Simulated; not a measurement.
# Ir2Si2Cd, a composed functional: a self-consistent calculation at fixed positions

Program: an electronic-structure code (development build), plane waves with its own PAW datasets. The cell is a known structure type with other elements put in, then strained and with its atoms displaced. It was generated, and needn't be a real material.

## Input

Lengths are in Å, energies in eV and positions fractional. Keys for the starting density, mixing and convergence are left out.

```yaml
crystal:
  lattice:
    - [0.048455, 3.426006, -0.074597]
    - [3.34088, 0.048455, 0.069795]
    - [1.546027, 1.896097, -7.235852]
  atoms:
    - { symbol: Ir, position: [0.395799, 0.373999, 0.242485] }
    - { symbol: Ir, position: [0.623557, 0.616039, 0.745832] }
    - { symbol: Si, position: [0.744456, 0.192346, 0.514188] }
    - { symbol: Si, position: [0.26792, 0.742581, 0.488734] }
    - { symbol: Cd, position: [0.004719, 0.976548, 0.000172] }
kpoints:
  mp_grid: { grid: [6, 6, 3], shift: [0.5, 0.5, 0.5] }
magnetization:
  spin_polarized: false
scf:
  occupations: { method: fermi_dirac }
  lower_state_search: "off"
hamiltonian:
  pseudopotentials: { kind: paw }
  xc: { exchange: pbe, correlation: lyp }
basis:
  ecutwfc: 420
```

## Result

- Free energy: -33366.6083 eV per cell, -6673.3217 eV per atom (its zero depends on the PAW datasets)
- Energy extrapolated to zero smearing: -33366.5584 eV per cell
- Valence electrons: 62
- k-points at the start of the run: 54
- Spin: not polarised

Electrons near each atom are the smooth valence density's integral over a sphere (radii in Å: Ir 1.40, Si 1.40, Cd 1.40). The spheres may overlap, only waves up to 11 Å⁻¹ are summed, and the values aren't ionic charges.

| Atom | Electrons |
|---|---|
| Ir 1 | 15.97 |
| Ir 2 | 16.08 |
| Si 3 | 4.18 |
| Si 4 | 4.14 |
| Cd 5 | 18.77 |

Long-wave Fourier components of the smooth valence density, as its integral over the cell times exp(-iG·r), in electrons:

| h k l | d, Å | Re | Im |
|---|---|---|---|
| 0 0 1 | 7.223 | 12.4 | 0.05 |
| 0 0 2 | 3.612 | -5.08 | -1.83 |
| 1 0 1 | 3.364 | -0.20 | -0.10 |
| 1 0 0 | 3.297 | -2.25 | 0.59 |
| 0 1 0 | 3.283 | -1.13 | 1.72 |
| 0 1 1 | 3.222 | -1.05 | 1.02 |
| 1 0 2 | 2.850 | 27.3 | -0.24 |
| 0 1 -1 | 2.799 | 25.0 | 1.71 |
| 1 0 -1 | 2.733 | 24.6 | -1.52 |
| 0 1 2 | 2.690 | 24.9 | 3.11 |
| 1 1 1 | 2.426 | 25.8 | 1.26 |
| 0 0 3 | 2.408 | 10.3 | -0.02 |
| 1 -1 0 | 2.354 | 24.8 | -3.09 |
| 1 1 2 | 2.300 | 10.3 | 1.31 |

This state isn't known to be the ground state.
